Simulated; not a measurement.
# Ir8Ag4, PBEsol: a self-consistent calculation at fixed positions

Program: an electronic-structure code (development build), plane waves with its own PAW datasets. The cell is a known structure type with other elements put in, at an estimated volume. It was generated, and needn't be a real material.

## Input

Lengths are in Å, energies in eV and positions fractional. Keys for the starting density, mixing and convergence are left out.

```yaml
crystal:
  lattice:
    - [5.335404, 0.0, 0.0]
    - [-2.667702, 4.6206, 0.0]
    - [0.0, 0.0, 8.654936]
  atoms:
    - { symbol: Ir, position: [0.0, 0.0, 0.0] }
    - { symbol: Ir, position: [0.0, 0.0, 0.5] }
    - { symbol: Ir, position: [0.82807, 0.65614, 0.25] }
    - { symbol: Ir, position: [0.17193, 0.82807, 0.75] }
    - { symbol: Ir, position: [0.34386, 0.17193, 0.25] }
    - { symbol: Ir, position: [0.17193, 0.34386, 0.75] }
    - { symbol: Ir, position: [0.82807, 0.17193, 0.25] }
    - { symbol: Ir, position: [0.65614, 0.82807, 0.75] }
    - { symbol: Ag, position: [0.3333, 0.6667, 0.0677] }
    - { symbol: Ag, position: [0.6666, 0.3333, 0.5677] }
    - { symbol: Ag, position: [0.3333, 0.6667, 0.4323] }
    - { symbol: Ag, position: [0.6667, 0.3334, 0.9323] }
kpoints:
  mp_grid: { grid: [4, 4, 2], shift: [0.0, 0.0, 0.0] }
magnetization:
  spin_polarized: false
scf:
  occupations: { method: fermi_dirac }
  lower_state_search: "off"
hamiltonian:
  pseudopotentials: { kind: paw }
  xc: pbesol
basis:
  ecutwfc: 420
```

## Result

- Free energy: -124474.3478 eV per cell, -10372.8623 eV per atom (its zero depends on the PAW datasets)
- Energy extrapolated to zero smearing: -124474.0831 eV per cell
- Valence electrons: 212
- k-points at the start of the run: 14
- Spin: not polarised

Electrons near each atom are the smooth valence density's integral over a sphere (radii in Å: Ir 1.40, Ag 1.40). The spheres may overlap, only waves up to 11 Å⁻¹ are summed, and the values aren't ionic charges.

| Atom | Electrons |
|---|---|
| Ir 1 | 15.85 |
| Ir 2 | 15.85 |
| Ir 3 | 15.92 |
| Ir 4 | 15.92 |
| Ir 5 | 15.92 |
| Ir 6 | 15.92 |
| Ir 7 | 15.92 |
| Ir 8 | 15.92 |
| Ag 9 | 17.91 |
| Ag 10 | 17.91 |
| Ag 11 | 17.91 |
| Ag 12 | 17.91 |

Long-wave Fourier components of the smooth valence density, as its integral over the cell times exp(-iG·r), in electrons:

| h k l | d, Å | Re | Im |
|---|---|---|---|
| 0 1 0 | 4.621 | 5.39 | 0.00 |
| 1 0 0 | 4.621 | 5.39 | 0.00 |
| 1 -1 0 | 4.621 | 5.38 | -0.01 |
| 0 0 2 | 4.327 | -11.0 | 0.00 |
| 0 1 1 | 4.076 | -1.81 | 0.00 |
| 0 1 -1 | 4.076 | 1.79 | 0.01 |
| 1 0 1 | 4.076 | 1.81 | 0.00 |
| 1 0 -1 | 4.076 | -1.79 | 0.01 |
| 1 -1 1 | 4.076 | -1.80 | 0.01 |
| 1 -1 -1 | 4.076 | 1.80 | -0.01 |
| 0 1 2 | 3.159 | -4.45 | 0.00 |
| 0 1 -2 | 3.159 | -4.45 | 0.01 |
| 1 0 2 | 3.159 | -4.45 | 0.00 |
| 1 0 -2 | 3.159 | -4.45 | -0.01 |

This state isn't known to be the ground state.
